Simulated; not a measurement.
# HgS4Cd, PBE: a self-consistent calculation at fixed positions

Program: an electronic-structure code (development build), plane waves with its own PAW datasets. The cell matches entry 8104216 of the Crystallography Open Database, at 0.986 times its volume per atom.

## Input

Lengths are in Å, energies in eV and positions fractional. Keys for the starting density, mixing and convergence are left out.

```yaml
crystal:
  lattice:
    - [0.0, 0.0, 4.309365]
    - [5.712645, -5.712645, 2.154682]
    - [5.712645, 5.712645, -2.154682]
  atoms:
    - { symbol: Hg, position: [0.0, 0.0, 0.0] }
    - { symbol: S, position: [0.424, 0.014, 0.282] }
    - { symbol: S, position: [0.562, 0.282, 0.986] }
    - { symbol: S, position: [0.156, 0.986, 0.718] }
    - { symbol: S, position: [0.858, 0.718, 0.014] }
    - { symbol: Cd, position: [0.75, 0.5, 0.5] }
kpoints:
  mp_grid: { grid: [5, 3, 3], shift: [0.5, 0.0, 0.0] }
magnetization:
  spin_polarized: false
scf:
  occupations: { method: fermi_dirac }
  lower_state_search: "off"
hamiltonian:
  pseudopotentials: { kind: paw }
  xc: pbe
basis:
  ecutwfc: 420
```

## Result

- Free energy: -25667.6481 eV per cell, -4277.9413 eV per atom (its zero depends on the PAW datasets)
- Energy extrapolated to zero smearing: -25667.3443 eV per cell
- Valence electrons: 64
- k-points at the start of the run: 23
- Spin: not polarised

Electrons near each atom are the smooth valence density's integral over a sphere (radii in Å: Hg 1.40, S 1.32, Cd 1.40). The spheres may overlap, only waves up to 11 Å⁻¹ are summed, and the values aren't ionic charges.

| Atom | Electrons |
|---|---|
| Hg 1 | 18.48 |
| S 2 | 4.84 |
| S 3 | 4.84 |
| S 4 | 4.84 |
| S 5 | 4.84 |
| Cd 6 | 18.47 |

Long-wave Fourier components of the smooth valence density, as its integral over the cell times exp(-iG·r), in electrons:

| h k l | d, Å | Re | Im |
|---|---|---|---|
| 0 0 1 | 8.079 | 8.43 | 0.00 |
| 0 1 0 | 8.079 | 8.43 | 0.00 |
| 0 1 -1 | 5.713 | 30.9 | 0.00 |
| 0 1 1 | 5.713 | 30.9 | 0.00 |
| 0 0 2 | 4.040 | 31.2 | 0.00 |
| 0 2 0 | 4.040 | 31.2 | 0.00 |
| 1 0 0 | 4.032 | 12.7 | 15.2 |
| 1 0 -1 | 4.032 | 12.7 | -15.2 |
| 1 1 0 | 4.032 | 12.7 | -15.2 |
| 1 1 -1 | 4.032 | 12.7 | 15.2 |
| 0 1 -2 | 3.613 | -9.47 | 0.00 |
| 0 1 2 | 3.613 | -6.80 | 0.00 |
| 0 2 -1 | 3.613 | -6.79 | 0.00 |
| 0 2 1 | 3.613 | -9.47 | 0.00 |

This state isn't known to be the ground state.
